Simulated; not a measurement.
# Pd3LuB, HSE06: a self-consistent calculation at fixed positions

Program: an electronic-structure code (development build), plane waves with its own PAW datasets. The cell is strained, with displaced atoms. It was generated, and needn't be a real material.

## Input

Lengths are in Å, energies in eV and positions fractional. Keys for the starting density, mixing and convergence are left out.

```yaml
crystal:
  lattice:
    - [4.039183, -0.043185, 0.113915]
    - [-0.043185, 4.001604, -0.02471]
    - [0.113915, -0.02471, 4.183358]
  atoms:
    - { symbol: Pd, position: [0.992639, 0.476346, 0.524123] }
    - { symbol: Pd, position: [0.491574, 0.005145, 0.485862] }
    - { symbol: Pd, position: [0.517087, 0.506444, 0.981785] }
    - { symbol: Lu, position: [0.030848, 0.009657, 0.010324] }
    - { symbol: B, position: [0.498187, 0.470362, 0.494938] }
kpoints:
  mp_grid: { grid: [3, 3, 3], shift: [0, 0, 0] }
magnetization:
  spin_polarized: false
scf:
  occupations: { method: methfessel_paxton, width: 0.0524 }
hamiltonian:
  pseudopotentials: { kind: paw }
  xc: hse06
basis:
  ecutwfc: 420
```

## Result

The hybrid ran on the mesh above. Its free energy and density were then corrected to a 5×5×4 mesh, by adding the change that a PBE run showed between the two meshes.

- Free energy: -35816.5265 eV per cell, -7163.3053 eV per atom (its zero depends on the PAW datasets)
- Valence electrons: 82
- k-points at the start of the run: 14
- Spin: not polarised

Electrons near each atom are the smooth valence density's integral over a sphere (radii in Å: Pd 1.40, Lu 1.40, B 1.15). The spheres may overlap, only waves up to 11 Å⁻¹ are summed, and the values aren't ionic charges.

| Atom | Electrons |
|---|---|
| Pd 1 | 17.89 |
| Pd 2 | 17.94 |
| Pd 3 | 17.81 |
| Lu 4 | 22.97 |
| B 5 | 3.72 |

Long-wave Fourier components of the smooth valence density, as its integral over the cell times exp(-iG·r), in electrons:

| h k l | d, Å | Re | Im |
|---|---|---|---|
| 0 0 1 | 4.178 | 3.92 | 1.16 |
| 1 0 0 | 4.034 | 3.57 | -2.43 |
| 0 1 0 | 4.001 | 4.00 | -3.54 |
| 1 0 1 | 2.986 | 6.15 | -1.52 |
| 0 1 -1 | 2.906 | 6.39 | 6.81 |
| 0 1 1 | 2.874 | 6.57 | -3.31 |
| 1 -1 0 | 2.871 | 6.62 | -3.03 |
| 1 0 -1 | 2.825 | 6.98 | -2.30 |
| 1 1 0 | 2.811 | 6.16 | -7.92 |
| 1 -1 1 | 2.420 | 41.7 | -3.03 |
| 1 1 1 | 2.366 | 40.7 | -3.68 |
| 1 -1 -1 | 2.316 | 40.4 | -2.01 |
| 1 1 -1 | 2.300 | 39.2 | -2.75 |
| 0 0 2 | 2.089 | 36.5 | -0.82 |

This state isn't known to be the ground state.
